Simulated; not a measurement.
# TlBiS2, a composed functional: a self-consistent calculation at fixed positions

Program: an electronic-structure code (development build), plane waves with its own PAW datasets. The cell matches entry 2209681 of the Crystallography Open Database, at 0.993 times its volume per atom.

## Input

Lengths are in Å, energies in eV and positions fractional. Keys for the starting density, mixing and convergence are left out.

```yaml
crystal:
  lattice:
    - [2.047118, 3.545708, 0.0]
    - [-2.047118, 3.545708, 0.0]
    - [0.0, -2.363805, 7.273147]
  atoms:
    - { symbol: Tl, position: [0.5, 0.5, 0.5] }
    - { symbol: Bi, position: [0.0, 0.0, 0.0] }
    - { symbol: S, position: [0.2624, 0.2624, 0.7872] }
    - { symbol: S, position: [0.7376, 0.7376, 0.2128] }
kpoints:
  mp_grid: { grid: [3, 3, 2], shift: [0, 0, 0] }
magnetization:
  spin_polarized: false
scf:
  occupations: { method: gaussian, width: 0.1196 }
hamiltonian:
  pseudopotentials: { kind: paw }
  xc:
    exchange: hjs_pbesol
    correlation: pbesol
    exx: { coeff: 0.257, omega: 0.207 }
basis:
  ecutwfc: 420
```

## Result

The hybrid ran on the mesh above. Its free energy and density were then corrected to a 5×5×3 mesh, by adding the change that a PBEsol run showed between the two meshes.

- Free energy: -25407.8758 eV per cell, -6351.9689 eV per atom (its zero depends on the PAW datasets)
- Valence electrons: 40
- k-points at the start of the run: 8
- Spin: not polarised

Electrons near each atom are the smooth valence density's integral over a sphere (radii in Å: Tl 1.40, Bi 1.40, S 1.32). The spheres may overlap, only waves up to 11 Å⁻¹ are summed, and the values aren't ionic charges.

| Atom | Electrons |
|---|---|
| Tl 1 | 11.16 |
| Bi 2 | 12.60 |
| S 3 | 5.25 |
| S 4 | 5.25 |

Long-wave Fourier components of the smooth valence density, as its integral over the cell times exp(-iG·r), in electrons:

| h k l | d, Å | Re | Im |
|---|---|---|---|
| 0 0 1 | 7.273 | 4.09 | 0.00 |
| 0 0 2 | 3.637 | 11.3 | 0.00 |
| 1 0 0 | 3.500 | 0.49 | 0.00 |
| 0 1 0 | 3.500 | 0.49 | 0.00 |
| 1 1 -1 | 3.500 | 0.49 | 0.00 |
| 1 0 -1 | 3.372 | 10.3 | 0.00 |
| 0 1 -1 | 3.372 | 10.3 | 0.00 |
| 1 1 0 | 3.372 | 10.3 | 0.00 |
| 1 0 1 | 2.973 | 19.6 | 0.00 |
| 0 1 1 | 2.973 | 19.6 | 0.00 |
| 1 1 -2 | 2.973 | 19.6 | 0.00 |
| 1 0 -2 | 2.752 | -0.86 | 0.00 |
| 0 1 -2 | 2.752 | -0.86 | 0.00 |
| 1 1 1 | 2.752 | -0.86 | 0.00 |

This state isn't known to be the ground state.
